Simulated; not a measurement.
# MnBa2TeO6, PBE +U: a self-consistent calculation at fixed positions

Program: an electronic-structure code (development build), plane waves with its own PAW datasets. The cell is a slab in vacuum. It was generated, and needn't be a real material.

## Input

Lengths are in Å, energies in eV and positions fractional. Keys for the starting density, mixing and convergence are left out.

```yaml
crystal:
  lattice:
    - [5.673107, 0.0, 0.0]
    - [2.823885, 4.850817, 0.0]
    - [0.0, 0.0, 13.108511]
  atoms:
    - { symbol: Mn, position: [0.284714, 0.295006, 0.31169] }
    - { symbol: Ba, position: [0.294994, 0.29986, 0.038293] }
    - { symbol: Ba, position: [0.922553, 0.981752, 0.220936] }
    - { symbol: Te, position: [0.620809, 0.630439, 0.131482] }
    - { symbol: O, position: [0.763624, 0.802665, 0.046171] }
    - { symbol: O, position: [0.435122, 0.945827, 0.221558] }
    - { symbol: O, position: [0.946363, 0.446283, 0.213735] }
    - { symbol: O, position: [0.804442, 0.309717, 0.044439] }
    - { symbol: O, position: [0.504599, 0.447976, 0.214189] }
    - { symbol: O, position: [0.344668, 0.769926, 0.045565] }
kpoints:
  mp_grid: { grid: [4, 4, 1], shift: [0.5, 0.5, 0.0] }
magnetization:
  spin_polarized: false
scf:
  occupations: { method: fermi_dirac }
  lower_state_search: "off"
hamiltonian:
  pseudopotentials: { kind: paw }
  xc: pbe
  hubbard:
    projectors: all-electron-ortho-atomic
    sites: [{ species: Mn, l: d, u_eff: 6.49 }]
basis:
  ecutwfc: 420
```

## Result

- Free energy: -26175.6072 eV per cell, -2617.5607 eV per atom (its zero depends on the PAW datasets)
- Energy extrapolated to zero smearing: -26175.4888 eV per cell
- Valence electrons: 87
- k-points at the start of the run: 8
- Spin: not polarised

Electrons near each atom are the smooth valence density's integral over a sphere (radii in Å: Mn 1.40, Ba 1.40, Te 1.40, O 0.95). The spheres may overlap, only waves up to 11 Å⁻¹ are summed, and the values aren't ionic charges.

| Atom | Electrons |
|---|---|
| Mn 1 | 14.18 |
| Ba 2 | 7.37 |
| Ba 3 | 7.42 |
| Te 4 | 15.99 |
| O 5 | 5.66 |
| O 6 | 5.72 |
| O 7 | 5.73 |
| O 8 | 5.63 |
| O 9 | 5.81 |
| O 10 | 5.79 |

Eigenvalues of the Hubbard occupation matrices (for one spin):

- Mn 1 3d: 0.04 0.05 0.93 0.97 0.97

Long-wave Fourier components of the smooth valence density, as the integral over the cell of the density times exp(-iG·r), in electrons:

| h k l | d, Å | Re | Im |
|---|---|---|---|
| 0 0 1 | 13.108 | 36.7 | -58.7 |
| 0 0 2 | 6.554 | -12.5 | -27.0 |
| 1 0 0 | 4.903 | -14.1 | -1.05 |
| 1 1 0 | 4.892 | -11.1 | -9.84 |
| 0 1 0 | 4.851 | -12.4 | -4.59 |
| 1 0 1 | 4.592 | -9.55 | 20.7 |
| 1 0 -1 | 4.592 | -4.61 | 1.46 |
| 1 1 1 | 4.583 | -2.98 | -3.51 |
| 1 1 -1 | 4.583 | 8.74 | -21.1 |
| 0 1 1 | 4.549 | -11.2 | 18.6 |
| 0 1 -1 | 4.549 | -0.26 | 1.15 |
| 0 0 3 | 4.370 | 4.63 | -0.11 |
| 1 0 2 | 3.926 | 18.5 | 13.5 |
| 1 0 -2 | 3.926 | -16.1 | -1.11 |

This state isn't known to be the ground state. Spin polarisation was switched off, and a magnetic state may lie much lower.
